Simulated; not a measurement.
# K3Se2O8H, PBE: a self-consistent calculation at fixed positions

Program: an electronic-structure code (development build), plane waves with its own PAW datasets. The cell is a known structure type with other elements put in, then strained and with its atoms displaced. It was generated, and needn't be a real material.

## Input

Lengths are in Å, energies in eV and positions fractional. Keys for the starting density, mixing and convergence are left out.

```yaml
crystal:
  lattice:
    - [5.222348, 3.131129, 0.008273]
    - [5.020458, -2.786554, -0.015944]
    - [3.027844, 0.072062, -7.413485]
  atoms:
    - { symbol: K, position: [0.994669, 0.001363, 0.999247] }
    - { symbol: K, position: [0.196276, 0.201426, 0.39013] }
    - { symbol: K, position: [0.796903, 0.816784, 0.601643] }
    - { symbol: Se, position: [0.429381, 0.416014, 0.76971] }
    - { symbol: Se, position: [0.57736, 0.575738, 0.236616] }
    - { symbol: O, position: [0.700212, 0.281904, 0.302724] }
    - { symbol: O, position: [0.720734, 0.305578, 0.697384] }
    - { symbol: O, position: [0.306992, 0.722665, 0.687965] }
    - { symbol: O, position: [0.275776, 0.69717, 0.312797] }
    - { symbol: O, position: [0.384744, 0.384711, 0.978863] }
    - { symbol: O, position: [0.615942, 0.609168, 0.02138] }
    - { symbol: O, position: [0.277332, 0.297651, 0.738332] }
    - { symbol: O, position: [0.723464, 0.704242, 0.264044] }
    - { symbol: H, position: [0.50022, 0.507928, 0.004698] }
kpoints:
  mp_grid: { grid: [4, 4, 3], shift: [0.5, 0.0, 0.0] }
magnetization:
  spin_polarized: false
scf:
  occupations: { method: fermi_dirac }
  lower_state_search: "off"
hamiltonian:
  pseudopotentials: { kind: paw }
  xc: pbe
basis:
  ecutwfc: 420
```

## Result

- Free energy: -20100.3533 eV per cell, -1435.7395 eV per atom (its zero depends on the PAW datasets)
- Energy extrapolated to zero smearing: -20100.3533 eV per cell
- Valence electrons: 108
- k-points at the start of the run: 24
- Spin: not polarised

Electrons near each atom are the smooth valence density's integral over a sphere (radii in Å: K 1.40, Se 1.40, O 0.95, H 0.66). The spheres may overlap, only waves up to 11 Å⁻¹ are summed, and the values aren't ionic charges.

| Atom | Electrons |
|---|---|
| K 1 | 7.81 |
| K 2 | 7.80 |
| K 3 | 7.80 |
| Se 4 | 20.49 |
| Se 5 | 20.43 |
| O 6 | 6.17 |
| O 7 | 5.99 |
| O 8 | 6.00 |
| O 9 | 5.89 |
| O 10 | 5.98 |
| O 11 | 5.96 |
| O 12 | 6.01 |
| O 13 | 6.01 |
| H 14 | 0.79 |

Long-wave Fourier components of the smooth valence density, as the integral over the cell of the density times exp(-iG·r), in electrons:

| h k l | d, Å | Re | Im |
|---|---|---|---|
| 0 0 1 | 7.411 | 1.63 | -0.30 |
| 1 0 0 | 5.166 | -28.9 | 0.85 |
| 1 1 1 | 4.922 | -17.7 | 0.60 |
| 0 1 0 | 4.870 | -29.1 | -0.96 |
| 1 1 0 | 4.732 | 25.0 | 0.32 |
| 1 0 1 | 4.701 | 9.39 | -0.45 |
| 0 1 1 | 4.508 | 9.44 | -0.45 |
| 1 0 -1 | 3.890 | -19.6 | 0.97 |
| 0 1 -1 | 3.739 | -20.2 | -1.81 |
| 0 0 2 | 3.705 | -29.1 | 1.23 |
| 1 1 2 | 3.668 | -14.1 | 0.92 |
| 1 1 -1 | 3.441 | 35.2 | 0.09 |
| 1 0 2 | 3.344 | 36.2 | -0.75 |
| 0 1 2 | 3.285 | 36.8 | 0.17 |

This state isn't known to be the ground state.
